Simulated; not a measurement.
# Pd2CeCr3, a composed functional: a self-consistent calculation at fixed positions

Program: an electronic-structure code (development build), plane waves with its own PAW datasets. The cell is a known structure type with other elements put in, at an estimated volume. It was generated, and needn't be a real material.

## Input

Lengths are in Å, energies in eV and positions fractional. Keys for the starting density, mixing and convergence are left out.

```yaml
crystal:
  lattice:
    - [5.19202372, 0.0, 0.0]
    - [-2.59601237, 4.49642851, 0.0]
    - [0.0, 0.0, 4.09262152]
  atoms:
    - { symbol: Pd, position: [0.3333, 0.6667, 0.0] }
    - { symbol: Pd, position: [0.6666, 0.3333, 0.0] }
    - { symbol: Ce, position: [0.0, 0.0, 0.0] }
    - { symbol: Cr, position: [0.5, 0.0, 0.5] }
    - { symbol: Cr, position: [0.5, 0.5, 0.5] }
    - { symbol: Cr, position: [0.0, 0.5, 0.5] }
kpoints:
  mp_grid: { grid: [4, 4, 5], shift: [0.0, 0.0, 0.0] }
magnetization:
  spin_polarized: false
scf:
  occupations: { method: fermi_dirac }
  lower_state_search: "off"
hamiltonian:
  pseudopotentials: { kind: paw }
  xc: { exchange: { b88: 0.34, pbe: 0.66 }, correlation: pbe }
basis:
  ecutwfc: 420
```

## Result

- Free energy: -30680.2108 eV per cell, -5113.3685 eV per atom (its zero depends on the PAW datasets)
- Energy extrapolated to zero smearing: -30680.0004 eV per cell
- Valence electrons: 90
- k-points at the start of the run: 21
- Spin: not polarised

Electrons near each atom are the smooth valence density's integral over a sphere (radii in Å: Pd 1.40, Ce 1.40, Cr 1.40). The spheres may overlap, only waves up to 11 Å⁻¹ are summed, and the values aren't ionic charges.

| Atom | Electrons |
|---|---|
| Pd 1 | 17.69 |
| Pd 2 | 17.69 |
| Ce 3 | 9.40 |
| Cr 4 | 13.64 |
| Cr 5 | 13.64 |
| Cr 6 | 13.64 |

Long-wave Fourier components of the smooth valence density, as its integral over the cell times exp(-iG·r), in electrons:

| h k l | d, Å | Re | Im |
|---|---|---|---|
| 0 1 0 | 4.496 | -18.6 | 0.00 |
| 1 0 0 | 4.496 | -18.6 | 0.00 |
| 1 -1 0 | 4.496 | -18.6 | 0.00 |
| 0 0 1 | 4.093 | 1.78 | 0.00 |
| 0 1 1 | 3.027 | 2.35 | 0.00 |
| 0 1 -1 | 3.027 | 2.35 | 0.00 |
| 1 0 1 | 3.027 | 2.34 | 0.00 |
| 1 0 -1 | 3.027 | 2.34 | 0.00 |
| 1 -1 1 | 3.027 | 2.34 | 0.00 |
| 1 -1 -1 | 3.027 | 2.34 | 0.00 |
| 1 1 0 | 2.596 | 15.3 | 0.01 |
| 1 -2 0 | 2.596 | 15.3 | 0.01 |
| 2 -1 0 | 2.596 | 15.3 | 0.01 |
| 0 2 0 | 2.248 | 15.8 | 0.00 |

This state isn't known to be the ground state.
